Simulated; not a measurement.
# SiNi, HSE06: a self-consistent calculation at fixed positions

Program: an electronic-structure code (development build), plane waves with its own PAW datasets. The cell is a known structure type with other elements put in, then strained and with its atoms displaced. It was generated, and needn't be a real material.

## Input

Lengths are in Å, energies in eV and positions fractional. Keys for the starting density, mixing and convergence are left out.

```yaml
crystal:
  lattice:
    - [2.954564, -0.001884, -0.072185]
    - [-0.001884, 2.807381, -0.079843]
    - [-0.072185, -0.079843, 2.887046]
  atoms:
    - { symbol: Si, position: [0.988436, 0.029649, 0.018747] }
    - { symbol: Ni, position: [0.502531, 0.495675, 0.528524] }
kpoints:
  mp_grid: { grid: [4, 5, 4], shift: [0, 0, 0] }
magnetization:
  spin_polarized: false
scf:
  occupations: { method: fermi_dirac }
hamiltonian:
  pseudopotentials: { kind: paw }
  xc: hse06
basis:
  ecutwfc: 420
```

## Result

The hybrid ran on the mesh above. Its free energy and density were then corrected to a 6×6×6 mesh, by adding the change that a PBE run showed between the two meshes.

- Free energy: -6474.4596 eV per cell, -3237.2298 eV per atom (its zero depends on the PAW datasets)
- Valence electrons: 22
- k-points at the start of the run: 42
- Spin: not polarised

Electrons near each atom are the smooth valence density's integral over a sphere (radii in Å: Si 1.40, Ni 1.38). The spheres may overlap, only waves up to 11 Å⁻¹ are summed, and the values aren't ionic charges.

| Atom | Electrons |
|---|---|
| Si 1 | 3.55 |
| Ni 2 | 18.04 |

Long-wave Fourier components of the smooth valence density, as its integral over the cell times exp(-iG·r), in electrons:

| h k l | d, Å | Re | Im |
|---|---|---|---|
| 1 0 0 | 2.952 | -12.6 | 0.30 |
| 0 0 1 | 2.881 | -12.3 | 2.29 |
| 0 1 0 | 2.804 | -12.4 | -0.54 |
| 1 0 -1 | 2.115 | 11.0 | 1.80 |
| 0 1 -1 | 2.068 | 10.6 | 2.22 |
| 1 -1 0 | 2.037 | 10.7 | -0.46 |
| 1 1 0 | 2.030 | 10.6 | 0.12 |
| 1 0 1 | 2.013 | 10.3 | -2.05 |
| 0 1 1 | 1.955 | 10.1 | -1.54 |
| 1 1 -1 | 1.721 | -9.12 | -1.74 |
| 1 -1 1 | 1.668 | -8.82 | 1.93 |
| 1 -1 -1 | 1.658 | -8.89 | -1.26 |
| 1 1 1 | 1.604 | -8.59 | 1.47 |
| 2 0 0 | 1.476 | 7.51 | -0.27 |

This state isn't known to be the ground state.
